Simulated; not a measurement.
# PrAg2Si2, r2SCAN: a self-consistent calculation at fixed positions

Program: an electronic-structure code (development build), plane waves with its own PAW datasets. The cell is disordered. It was generated, and needn't be a real material.

## Input

Lengths are in Å, energies in eV and positions fractional. Keys for the starting density, mixing and convergence are left out.

```yaml
crystal:
  lattice:
    - [5.02601, -1.168978, 0.003744]
    - [0.045911, 5.371962, -0.110162]
    - [1.015145, 0.011079, 3.71578]
  atoms:
    - { symbol: Pr, position: [0.957352, 0.328722, 0.52448] }
    - { symbol: Ag, position: [0.790034, 0.798012, 0.923359] }
    - { symbol: Ag, position: [0.405355, 0.962718, 0.699247] }
    - { symbol: Si, position: [0.101822, 0.854429, 0.308128] }
    - { symbol: Si, position: [0.381359, 0.473266, 0.878019] }
kpoints:
  mp_grid: { grid: [4, 4, 5], shift: [0.0, 0.0, 0.0] }
magnetization:
  spin_polarized: false
scf:
  occupations: { method: fermi_dirac }
  lower_state_search: standard
hamiltonian:
  pseudopotentials: { kind: paw }
  xc: r2scan
basis:
  ecutwfc: 500
```

## Result

- Free energy: -23432.2621 eV per cell, -4686.4524 eV per atom (its zero depends on the PAW datasets)
- Energy extrapolated to zero smearing: -23432.1098 eV per cell
- Valence electrons: 59
- k-points at the start of the run: 42
- Spin: not polarised

Electrons near each atom are the smooth valence density's integral over a sphere (radii in Å: Pr 1.40, Ag 1.40, Si 1.40). The spheres may overlap, only waves up to 11 Å⁻¹ are summed, and the values aren't ionic charges.

| Atom | Electrons |
|---|---|
| Pr 1 | 10.54 |
| Ag 2 | 18.36 |
| Ag 3 | 18.29 |
| Si 4 | 3.60 |
| Si 5 | 3.28 |

Long-wave Fourier components of the smooth valence density, as its integral over the cell times exp(-iG·r), in electrons:

| h k l | d, Å | Re | Im |
|---|---|---|---|
| 0 1 0 | 5.239 | 15.3 | 12.8 |
| 1 0 0 | 4.863 | -0.37 | 5.68 |
| 1 -1 0 | 4.039 | -2.66 | 0.27 |
| 0 0 1 | 3.719 | 1.66 | 20.9 |
| 1 0 1 | 3.413 | -0.20 | 1.96 |
| 1 1 0 | 3.225 | -19.7 | -7.28 |
| 0 1 1 | 3.098 | -5.65 | 26.3 |
| 1 -1 1 | 3.024 | 21.3 | -6.64 |
| 0 1 -1 | 2.972 | 7.78 | 2.38 |
| 1 1 1 | 2.720 | 0.61 | 0.45 |
| 1 0 -1 | 2.642 | -0.06 | 18.2 |
| 0 2 0 | 2.619 | -1.08 | 16.0 |
| 1 -2 0 | 2.555 | -9.41 | -16.4 |
| 1 -1 -1 | 2.517 | 13.7 | 3.92 |

This state isn't known to be the ground state.
